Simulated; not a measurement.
# Os, B3LYP: a self-consistent calculation at fixed positions

Program: an electronic-structure code (development build), plane waves with its own PAW datasets. The system is an isolated atom, molecule or cluster in a periodic box.

## Input

Lengths are in Å, energies in eV and positions fractional. Keys for the starting density, mixing and convergence are left out.

```yaml
crystal:
  lattice:
    - [9.309548, 0.0, 0.0]
    - [0.0, 9.177998, 0.0]
    - [0.0, 0.0, 9.607277]
  atoms:
    - { symbol: Os, position: [0.5, 0.5, 0.5], spin: 4.0 }
kpoints:
  mp_grid: { grid: [1, 1, 1], shift: [0, 0, 0] }
magnetization:
  spin_polarized: true
scf:
  occupations: { method: gaussian, width: 0.0275 }
hamiltonian:
  pseudopotentials: { kind: paw }
  xc: b3lyp
basis:
  ecutwfc: 420
```

## Result

- Free energy: -11390.6836 eV per cell, -11390.6836 eV per atom (its zero depends on the PAW datasets)
- Energy extrapolated to zero smearing: -11390.6836 eV per cell
- Valence electrons: 16
- k-points at the start of the run: 1
- Spin: collinear
- Total spin moment of the cell: about 4.0 μB

Electrons near each atom are the smooth valence density's integral over a sphere (radii in Å: Os 1.40). The spheres may overlap, only waves up to 11 Å⁻¹ are summed, and the values aren't ionic charges. The spin moments are the program's own, from other spheres that don't overlap.

| Atom | Electrons | Spin moment, μB |
|---|---|---|
| Os 1 | 14.02 | 4.00 |

Long-wave Fourier components of the smooth valence density, as its integral over the cell times exp(-iG·r), in electrons:

| h k l | d, Å | Re | Im |
|---|---|---|---|
| 0 0 1 | 9.607 | -15.0 | 0.00 |
| 1 0 0 | 9.309 | -14.9 | 0.00 |
| 0 1 0 | 9.178 | -14.8 | 0.00 |
| 1 0 1 | 6.686 | 14.0 | 0.00 |
| 1 0 -1 | 6.686 | 14.0 | 0.00 |
| 0 1 1 | 6.636 | 13.9 | 0.00 |
| 0 1 -1 | 6.636 | 13.9 | 0.00 |
| 1 1 0 | 6.536 | 13.9 | 0.00 |
| 1 -1 0 | 6.536 | 13.9 | 0.00 |
| 1 1 1 | 5.404 | -13.1 | 0.00 |
| 1 1 -1 | 5.404 | -13.1 | 0.00 |
| 1 -1 1 | 5.404 | -13.1 | 0.00 |
| 1 -1 -1 | 5.404 | -13.1 | 0.00 |
| 0 0 2 | 4.804 | 12.5 | 0.00 |

This state isn't known to be the ground state.
